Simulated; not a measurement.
# Sn4Sc2Cs2, r2SCAN: a self-consistent calculation at fixed positions

Program: an electronic-structure code (development build), plane waves with its own PAW datasets. The cell is a known structure type with other elements put in, then strained and with its atoms displaced. It was generated, and needn't be a real material.

## Input

Lengths are in Å, energies in eV and positions fractional. Keys for the starting density, mixing and convergence are left out.

```yaml
crystal:
  lattice:
    - [3.701676, 0.00109, -0.002706]
    - [-1.849894, 3.20574, -0.000398]
    - [-0.010641, -0.007953, 14.540746]
  atoms:
    - { symbol: Sn, position: [0.31246, 0.666611, 0.075993] }
    - { symbol: Sn, position: [0.687308, 0.371707, 0.583734] }
    - { symbol: Sn, position: [0.352009, 0.684219, 0.412267] }
    - { symbol: Sn, position: [0.647785, 0.312742, 0.914928] }
    - { symbol: Sc, position: [0.00926, 0.010707, 0.994089] }
    - { symbol: Sc, position: [0.00287, 0.991776, 0.49564] }
    - { symbol: Cs, position: [0.686965, 0.34046, 0.249961] }
    - { symbol: Cs, position: [0.332332, 0.67686, 0.749306] }
kpoints:
  mp_grid: { grid: [6, 6, 2], shift: [0.0, 0.0, 0.0] }
magnetization:
  spin_polarized: false
scf:
  occupations: { method: fermi_dirac, width: 0.0242 }
  lower_state_search: "off"
hamiltonian:
  pseudopotentials: { kind: paw }
  xc: r2scan
basis:
  ecutwfc: 500
```

## Result

- Free energy: -39795.5139 eV per cell, -4974.4392 eV per atom (its zero depends on the PAW datasets)
- Energy extrapolated to zero smearing: -39795.5052 eV per cell
- Valence electrons: 96
- k-points at the start of the run: 40
- Spin: not polarised

Electrons near each atom are the smooth valence density's integral over a sphere (radii in Å: Sn 1.40, Sc 1.40, Cs 1.40). The spheres may overlap, only waves up to 11 Å⁻¹ are summed, and the values aren't ionic charges.

| Atom | Electrons |
|---|---|
| Sn 1 | 12.78 |
| Sn 2 | 12.73 |
| Sn 3 | 12.79 |
| Sn 4 | 12.84 |
| Sc 5 | 10.78 |
| Sc 6 | 10.63 |
| Cs 7 | 6.84 |
| Cs 8 | 6.85 |

Long-wave Fourier components of the smooth valence density, as its integral over the cell times exp(-iG·r), in electrons:

| h k l | d, Å | Re | Im |
|---|---|---|---|
| 0 0 1 | 14.541 | 0.40 | 0.49 |
| 0 0 2 | 7.270 | 30.6 | 2.28 |
| 0 0 3 | 4.847 | 2.23 | 0.38 |
| 0 0 4 | 3.635 | 3.90 | 0.55 |
| 1 0 0 | 3.207 | -6.30 | -0.36 |
| 0 1 0 | 3.206 | -6.78 | 1.26 |
| 1 -1 0 | 3.205 | -7.56 | -1.40 |
| 1 0 -1 | 3.133 | 8.60 | -2.01 |
| 0 1 -1 | 3.132 | -7.44 | -1.88 |
| 1 -1 -1 | 3.130 | -10.9 | -0.11 |
| 0 1 1 | 3.130 | 10.3 | -2.89 |
| 1 0 1 | 3.130 | -8.82 | -2.73 |
| 1 -1 1 | 3.130 | 7.41 | 1.40 |
| 1 0 -2 | 2.936 | 6.82 | 1.43 |

This state isn't known to be the ground state.
